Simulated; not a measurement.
# TbGe6Cd6, PBE: a self-consistent calculation at fixed positions

Program: an electronic-structure code (development build), plane waves with its own PAW datasets. The cell is a known structure type with other elements put in, then strained and with its atoms displaced. It was generated, and needn't be a real material.

## Input

Lengths are in Å, energies in eV and positions fractional. Keys for the starting density, mixing and convergence are left out.

```yaml
crystal:
  lattice:
    - [2.749841, 4.78802, 0.018546]
    - [-2.812891, 4.824421, -0.050067]
    - [0.111952, -0.029694, 8.922935]
  atoms:
    - { symbol: Tb, position: [0.00335, 0.044606, 0.97705] }
    - { symbol: Ge, position: [0.345739, 0.362408, 0.525086] }
    - { symbol: Ge, position: [0.658373, 0.672591, 0.509141] }
    - { symbol: Ge, position: [0.363396, 0.335875, 0.004163] }
    - { symbol: Ge, position: [0.726575, 0.622378, 0.98653] }
    - { symbol: Ge, position: [0.982498, 0.043972, 0.652829] }
    - { symbol: Ge, position: [0.975981, 0.015904, 0.358162] }
    - { symbol: Cd, position: [0.500222, 0.540882, 0.753841] }
    - { symbol: Cd, position: [0.476713, 0.063551, 0.756431] }
    - { symbol: Cd, position: [0.021259, 0.504705, 0.763415] }
    - { symbol: Cd, position: [0.975589, 0.51983, 0.236113] }
    - { symbol: Cd, position: [0.485425, 0.9738, 0.237035] }
    - { symbol: Cd, position: [0.507812, 0.518013, 0.24341] }
kpoints:
  mp_grid: { grid: [4, 4, 2], shift: [0.0, 0.5, 0.5] }
magnetization:
  spin_polarized: false
scf:
  occupations: { method: fermi_dirac }
  lower_state_search: "off"
hamiltonian:
  pseudopotentials: { kind: paw }
  xc: pbe
basis:
  ecutwfc: 420
```

## Result

- Free energy: -85229.4183 eV per cell, -6556.1091 eV per atom (its zero depends on the PAW datasets)
- Energy extrapolated to zero smearing: -85228.9795 eV per cell
- Valence electrons: 223
- k-points at the start of the run: 16
- Spin: not polarised

Electrons near each atom are the smooth valence density's integral over a sphere (radii in Å: Tb 1.40, Ge 1.40, Cd 1.40). The spheres may overlap, only waves up to 11 Å⁻¹ are summed, and the values aren't ionic charges.

| Atom | Electrons |
|---|---|
| Tb 1 | 16.95 |
| Ge 2 | 12.90 |
| Ge 3 | 12.84 |
| Ge 4 | 13.13 |
| Ge 5 | 13.23 |
| Ge 6 | 12.86 |
| Ge 7 | 12.75 |
| Cd 8 | 19.17 |
| Cd 9 | 19.16 |
| Cd 10 | 19.18 |
| Cd 11 | 19.04 |
| Cd 12 | 19.01 |
| Cd 13 | 19.07 |

Long-wave Fourier components of the smooth valence density, as its integral over the cell times exp(-iG·r), in electrons:

| h k l | d, Å | Re | Im |
|---|---|---|---|
| 0 0 1 | 8.921 | 8.54 | 6.79 |
| 0 1 0 | 4.841 | -24.5 | -4.16 |
| 1 1 0 | 4.806 | -14.6 | -8.01 |
| 1 0 0 | 4.787 | -17.7 | 2.87 |
| 0 0 2 | 4.460 | -44.3 | -0.85 |
| 0 1 -1 | 4.300 | -13.3 | -4.02 |
| 1 0 1 | 4.250 | 10.2 | 1.55 |
| 1 1 -1 | 4.242 | 1.90 | -4.06 |
| 1 1 1 | 4.220 | -12.4 | -2.14 |
| 0 1 1 | 4.211 | 7.23 | -5.02 |
| 1 0 -1 | 4.186 | -2.46 | -1.24 |
| 0 1 -2 | 3.321 | 14.1 | -11.7 |
| 1 0 2 | 3.293 | 12.6 | 12.2 |
| 1 1 -2 | 3.280 | 15.2 | -2.22 |

This state isn't known to be the ground state.
